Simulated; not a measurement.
# FeCr, PBEsol: a self-consistent calculation at fixed positions

Program: an electronic-structure code (development build), plane waves with its own PAW datasets. The cell is a known structure type with other elements put in, at an estimated volume, with no exact symmetry. It was generated, and needn't be a real material.

## Input

Lengths are in Å, energies in eV and positions fractional. Keys for the starting density, mixing and convergence are left out.

```yaml
crystal:
  lattice:
    - [3.56133796, 1.84593121, 1.78070862]
    - [1.68854994, 3.7076595, 1.69808022]
    - [1.74627291, 1.84210835, 3.65859017]
  atoms:
    - { symbol: Fe, position: [0.00427636, 0.996178686, 0.99505131], spin: 3.35, spin_axis: [0.60233, 0.0434, -0.79707] }
    - { symbol: Cr, position: [0.513284604, 0.461842894, 0.521033368], spin: 2.51, spin_axis: [-0.92233, 0.07655, 0.37875] }
kpoints:
  mp_grid: { grid: [8, 8, 8], shift: [0.0, 0.0, 0.0] }
magnetization:
  noncollinear: true
  spin_orbit: false
scf:
  occupations: { method: fermi_dirac, width: 0.0909 }
hamiltonian:
  pseudopotentials: { kind: paw }
  xc: pbesol
basis:
  ecutwfc: 420
```

## Result

The moments were held by a constraint that the input above leaves out: spin_locking {"lock_directions": true}.

- Free energy: -7797.3310 eV per cell, -3898.6655 eV per atom (its zero depends on the PAW datasets)
- Energy extrapolated to zero smearing: -7797.2898 eV per cell
- Valence electrons: 30
- k-points at the start of the run: 260
- Spin: spinor wavefunctions
- Total spin moment of the cell: about (0.5, 0.1, -1.2) μB

Electrons near each atom are the smooth valence density's integral over a sphere (radii in Å: Fe 1.40, Cr 1.40). The spheres may overlap, only waves up to 11 Å⁻¹ are summed, and the values aren't ionic charges. The spin moments are the program's own, under a smooth weight round each atom that overlaps its neighbours', so an atom can show some of a neighbour's spin and they needn't add up to the total.

| Atom | Electrons | Spin moment (x, y, z), μB |
|---|---|---|
| Fe 1 | 15.84 | 1.00, 0.07, -1.33 |
| Cr 2 | 13.62 | -0.44, 0.04, 0.18 |

Long-wave Fourier components of the smooth valence density, as its integral over the cell times exp(-iG·r), in electrons:

| h k l | d, Å | Re | Im |
|---|---|---|---|
| 1 1 1 | 4.143 | 2.08 | 0.10 |
| 0 1 0 | 2.290 | 2.15 | -1.56 |
| 0 0 1 | 2.276 | 2.00 | 1.28 |
| 1 0 0 | 2.210 | 1.94 | 0.36 |
| 1 0 1 | 2.190 | 16.1 | -1.50 |
| 1 1 0 | 2.146 | 15.8 | 1.07 |
| 0 1 1 | 2.126 | 15.7 | 1.23 |
| 2 2 2 | 2.072 | 15.4 | 0.81 |
| 1 1 2 | 1.872 | 13.8 | -0.19 |
| 1 2 1 | 1.858 | 13.5 | 1.97 |
| 2 1 1 | 1.811 | 13.3 | -0.33 |
| 2 1 2 | 1.708 | 1.70 | 1.24 |
| 1 2 2 | 1.680 | 1.61 | -0.12 |
| 2 2 1 | 1.672 | 1.66 | -0.76 |
